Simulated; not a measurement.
# Tl4Cl4, a composed functional: a self-consistent calculation at fixed positions

Program: an electronic-structure code (development build), plane waves with its own PAW datasets. The cell is a slab in vacuum. It was generated, and needn't be a real material.

## Input

Lengths are in Å, energies in eV and positions fractional. Keys for the starting density, mixing and convergence are left out.

```yaml
crystal:
  lattice:
    - [3.885529, 0.0, 0.0]
    - [-0.002364, -3.879505, 0.0]
    - [0.0, 0.0, 30.40773589]
  atoms:
    - { symbol: Tl, position: [0.998231, 0.938642, 0.3350708] }
    - { symbol: Tl, position: [0.977166, 0.070682, 0.4600454] }
    - { symbol: Tl, position: [0.965369, 0.003642, 0.59346646] }
    - { symbol: Tl, position: [0.024559, 0.977654, 0.72046587] }
    - { symbol: Cl, position: [0.511024, 0.44167, 0.27953413] }
    - { symbol: Cl, position: [0.503869, 0.632635, 0.40631211] }
    - { symbol: Cl, position: [0.481282, 0.44442, 0.5300966] }
    - { symbol: Cl, position: [0.477727, 0.525379, 0.65126669] }
kpoints:
  mp_grid: { grid: [5, 5, 1], shift: [0.0, 0.0, 0.0] }
magnetization:
  spin_polarized: false
scf:
  occupations: { method: gaussian, width: 0.0295 }
  lower_state_search: "off"
hamiltonian:
  pseudopotentials: { kind: paw }
  xc: { exchange: r2scan, correlation: pbe }
efield:
  axis: 3
  dipole_correction: true
basis:
  ecutwfc: 500
```

## Result

- Free energy: -50168.2959 eV per cell, -6271.0370 eV per atom (its zero depends on the PAW datasets)
- Energy extrapolated to zero smearing: -50168.2933 eV per cell
- Valence electrons: 80
- k-points at the start of the run: 13
- Spin: not polarised

Electrons near each atom are the smooth valence density's integral over a sphere (radii in Å: Tl 1.40, Cl 1.28). The spheres may overlap, only waves up to 11 Å⁻¹ are summed, and the values aren't ionic charges.

| Atom | Electrons |
|---|---|
| Tl 1 | 11.08 |
| Tl 2 | 11.13 |
| Tl 3 | 11.12 |
| Tl 4 | 11.09 |
| Cl 5 | 6.10 |
| Cl 6 | 6.21 |
| Cl 7 | 6.19 |
| Cl 8 | 6.18 |

Long-wave Fourier components of the smooth valence density, as its integral over the cell times exp(-iG·r), in electrons:

| h k l | d, Å | Re | Im |
|---|---|---|---|
| 0 0 1 | 30.408 | -50.1 | 1.75 |
| 0 0 2 | 15.204 | -1.47 | 0.62 |
| 0 0 3 | 10.136 | 17.5 | -2.41 |
| 0 0 4 | 7.602 | 0.24 | -0.60 |
| 0 0 5 | 6.082 | -8.98 | 2.15 |
| 0 0 6 | 5.068 | -3.70 | 4.88 |
| 0 0 7 | 4.344 | 12.4 | -14.5 |
| 1 0 0 | 3.885 | 15.2 | 1.08 |
| 0 1 0 | 3.880 | 16.2 | 1.45 |
| 1 0 1 | 3.854 | -7.37 | 4.24 |
| 1 0 -1 | 3.854 | -10.7 | -7.74 |
| 0 1 1 | 3.848 | -9.01 | 6.18 |
| 0 1 -1 | 3.848 | -10.5 | -5.27 |
| 0 0 8 | 3.801 | -4.70 | 14.1 |

This state isn't known to be the ground state.
